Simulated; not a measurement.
# SmAl2Si2, PBE: a self-consistent calculation at fixed positions

Program: an electronic-structure code (development build), plane waves with its own PAW datasets. The cell is a slab in vacuum. It was generated, and needn't be a real material.

## Input

Lengths are in Å, energies in eV and positions fractional. Keys for the starting density, mixing and convergence are left out.

```yaml
crystal:
  lattice:
    - [4.134726, 0.0, 0.0]
    - [-0.027616, 6.625424, 0.0]
    - [0.0, 0.0, 13.640966]
  atoms:
    - { symbol: Sm, position: [0.765978, 0.048179, 0.110123] }
    - { symbol: Al, position: [0.270858, 0.676725, 0.2023] }
    - { symbol: Al, position: [0.27186, 0.377179, 0.047649] }
    - { symbol: Si, position: [0.264741, 0.249812, 0.217996] }
    - { symbol: Si, position: [0.252217, 0.742862, 0.038599] }
kpoints:
  mp_grid: { grid: [4, 3, 1], shift: [0.0, 0.0, 0.0] }
magnetization:
  spin_polarized: false
scf:
  occupations: { method: fermi_dirac }
  lower_state_search: "off"
hamiltonian:
  pseudopotentials: { kind: paw }
  xc: pbe
basis:
  ecutwfc: 420
```

## Result

- Free energy: -10582.9335 eV per cell, -2116.5867 eV per atom (its zero depends on the PAW datasets)
- Energy extrapolated to zero smearing: -10582.5036 eV per cell
- Valence electrons: 30
- k-points at the start of the run: 7
- Spin: not polarised

Electrons near each atom are the smooth valence density's integral over a sphere (radii in Å: Sm 1.40, Al 1.40, Si 1.40). The spheres may overlap, only waves up to 11 Å⁻¹ are summed, and the values aren't ionic charges.

| Atom | Electrons |
|---|---|
| Sm 1 | 13.71 |
| Al 2 | 1.90 |
| Al 3 | 2.02 |
| Si 4 | 3.08 |
| Si 5 | 3.24 |

Long-wave Fourier components of the smooth valence density, as the integral over the cell of the density times exp(-iG·r), in electrons:

| h k l | d, Å | Re | Im |
|---|---|---|---|
| 0 0 1 | 13.641 | 19.7 | -17.9 |
| 0 0 2 | 6.821 | 2.46 | -18.8 |
| 0 1 0 | 6.625 | 10.4 | -3.67 |
| 0 1 1 | 5.960 | 4.46 | -8.25 |
| 0 1 -1 | 5.960 | 11.5 | 5.26 |
| 0 1 2 | 4.752 | -1.51 | -8.31 |
| 0 1 -2 | 4.752 | 4.87 | 12.1 |
| 0 0 3 | 4.547 | -5.72 | -10.4 |
| 1 0 0 | 4.135 | 0.56 | 4.43 |
| 1 0 1 | 3.957 | 3.68 | 4.15 |
| 1 0 -1 | 3.957 | -2.54 | 4.79 |
| 0 1 3 | 3.749 | -6.02 | -5.52 |
| 0 1 -3 | 3.749 | -3.91 | 11.2 |
| 1 0 2 | 3.536 | 7.53 | 0.99 |

This state isn't known to be the ground state. Spin polarisation was switched off, and a magnetic state may lie much lower.
